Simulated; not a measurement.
# Ni2O2, ωPBEh: a self-consistent calculation at fixed positions

Program: an electronic-structure code (development build), plane waves with its own PAW datasets. The cell is strained, with displaced atoms. It was generated, and needn't be a real material.

## Input

Lengths are in Å, energies in eV and positions fractional. Keys for the starting density, mixing and convergence are left out.

```yaml
crystal:
  lattice:
    - [-2.048897, 0.026126, 2.053789]
    - [2.035406, -0.011267, 2.040298]
    - [-0.037394, 4.099574, 0.014859]
  atoms:
    - { symbol: Ni, position: [0.972116, 0.022164, 0.031674], spin: 2.0 }
    - { symbol: Ni, position: [0.518898, 0.488613, 0.48238], spin: 2.0 }
    - { symbol: O, position: [0.969141, 0.024348, 0.494323] }
    - { symbol: O, position: [0.493947, 0.52007, 0.974113] }
kpoints:
  mp_grid: { grid: [6, 6, 5], shift: [0, 0, 0] }
magnetization:
  spin_polarized: true
scf:
  occupations: { method: gaussian, width: 0.019 }
hamiltonian:
  pseudopotentials: { kind: paw }
  xc: wpbeh
basis:
  ecutwfc: 420
```

## Result

- Free energy: -12811.3408 eV per cell, -3202.8352 eV per atom (its zero depends on the PAW datasets)
- Energy extrapolated to zero smearing: -12811.3408 eV per cell
- Valence electrons: 48
- k-points at the start of the run: 92
- Spin: collinear
- Total spin moment of the cell: about 4.0 μB

Electrons near each atom are the smooth valence density's integral over a sphere (radii in Å: Ni 1.38, O 0.95). The spheres may overlap, only waves up to 11 Å⁻¹ are summed, and the values aren't ionic charges. The spin moments are the program's own, from other spheres that don't overlap.

| Atom | Electrons | Spin moment, μB |
|---|---|---|
| Ni 1 | 17.98 | 1.66 |
| Ni 2 | 18.03 | 1.65 |
| O 3 | 5.85 | 0.24 |
| O 4 | 5.81 | 0.26 |

Long-wave Fourier components of the smooth valence density, as its integral over the cell times exp(-iG·r), in electrons:

| h k l | d, Å | Re | Im |
|---|---|---|---|
| 0 0 1 | 4.099 | -0.27 | -4.01 |
| 1 0 0 | 2.901 | -0.19 | 4.59 |
| 0 1 0 | 2.882 | -0.11 | -2.91 |
| 1 0 1 | 2.388 | 16.5 | -2.01 |
| 0 1 -1 | 2.366 | 16.4 | 2.03 |
| 0 1 1 | 2.349 | 15.3 | -1.48 |
| 1 0 -1 | 2.348 | 15.1 | 1.51 |
| 0 0 2 | 2.050 | 26.4 | -0.58 |
| 1 1 0 | 2.047 | 27.6 | -0.27 |
| 1 -1 0 | 2.042 | 26.6 | 2.85 |
| 1 -1 1 | 1.841 | 0.01 | 1.76 |
| 1 1 1 | 1.837 | -0.12 | -2.22 |
| 1 1 -1 | 1.826 | -0.25 | 3.13 |
| 1 -1 -1 | 1.815 | -0.71 | 6.82 |

This state isn't known to be the ground state.
